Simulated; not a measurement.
# Lu2As2O4H4, r2SCAN: a self-consistent calculation at fixed positions

Program: an electronic-structure code (development build), plane waves with its own PAW datasets. The cell is a known structure type with other elements put in, then strained and with its atoms displaced. It was generated, and needn't be a real material.

## Input

Lengths are in Å, energies in eV and positions fractional. Keys for the starting density, mixing and convergence are left out.

```yaml
crystal:
  lattice:
    - [6.046885, -0.013006, -0.10306]
    - [-0.007389, 3.318757, 0.049461]
    - [-1.754492, 0.09267, 5.967224]
  atoms:
    - { symbol: Lu, position: [0.288675, 0.262912, 0.113999] }
    - { symbol: Lu, position: [0.718984, 0.738673, 0.893846] }
    - { symbol: As, position: [0.239414, 0.76497, 0.435256] }
    - { symbol: As, position: [0.767636, 0.263284, 0.592439] }
    - { symbol: O, position: [0.111837, 0.753124, 0.894535] }
    - { symbol: O, position: [0.902031, 0.242406, 0.079958] }
    - { symbol: H, position: [0.122924, 0.723943, 0.763987] }
    - { symbol: H, position: [0.865844, 0.247575, 0.255668] }
    - { symbol: O, position: [0.519398, 0.778495, 0.154365] }
    - { symbol: O, position: [0.459527, 0.254703, 0.862175] }
    - { symbol: H, position: [0.630039, 0.77419, 0.310405] }
    - { symbol: H, position: [0.341, 0.236426, 0.702014] }
kpoints:
  mp_grid: { grid: [3, 5, 3], shift: [0.5, 0.5, 0.0] }
magnetization:
  spin_polarized: false
scf:
  occupations: { method: gaussian, width: 0.0753 }
  lower_state_search: "off"
hamiltonian:
  pseudopotentials: { kind: paw }
  xc: r2scan
basis:
  ecutwfc: 500
```

## Result

- Free energy: -41558.9668 eV per cell, -3463.2472 eV per atom (its zero depends on the PAW datasets)
- Energy extrapolated to zero smearing: -41558.9610 eV per cell
- Valence electrons: 108
- k-points at the start of the run: 23
- Spin: not polarised

Electrons near each atom are the smooth valence density's integral over a sphere (radii in Å: Lu 1.40, As 1.40, O 0.95, H 0.66). The spheres may overlap, only waves up to 11 Å⁻¹ are summed, and the values aren't ionic charges.

| Atom | Electrons |
|---|---|
| Lu 1 | 23.49 |
| Lu 2 | 23.39 |
| As 3 | 14.00 |
| As 4 | 14.05 |
| O 5 | 6.09 |
| O 6 | 5.86 |
| H 7 | 1.47 |
| H 8 | 0.67 |
| O 9 | 6.00 |
| O 10 | 5.95 |
| H 11 | 0.99 |
| H 12 | 0.90 |

Long-wave Fourier components of the smooth valence density, as its integral over the cell times exp(-iG·r), in electrons:

| h k l | d, Å | Re | Im |
|---|---|---|---|
| 0 0 1 | 5.934 | 26.5 | 1.63 |
| 1 0 0 | 5.772 | -9.28 | -1.02 |
| 1 0 -1 | 4.939 | 22.9 | -0.95 |
| 1 0 1 | 3.631 | -34.8 | 3.10 |
| 0 1 0 | 3.318 | -1.57 | -0.05 |
| 1 0 -2 | 3.032 | 15.1 | -0.97 |
| 0 0 2 | 2.967 | 16.4 | -1.16 |
| 2 0 -1 | 2.967 | -9.46 | 3.54 |
| 0 1 1 | 2.933 | -11.9 | -2.60 |
| 2 0 0 | 2.886 | -40.0 | 3.13 |
| 1 1 0 | 2.882 | -9.58 | -1.24 |
| 1 -1 0 | 2.871 | 9.49 | -1.37 |
| 0 1 -1 | 2.860 | 8.60 | 0.58 |
| 1 -1 -1 | 2.781 | 29.8 | 2.42 |

This state isn't known to be the ground state.
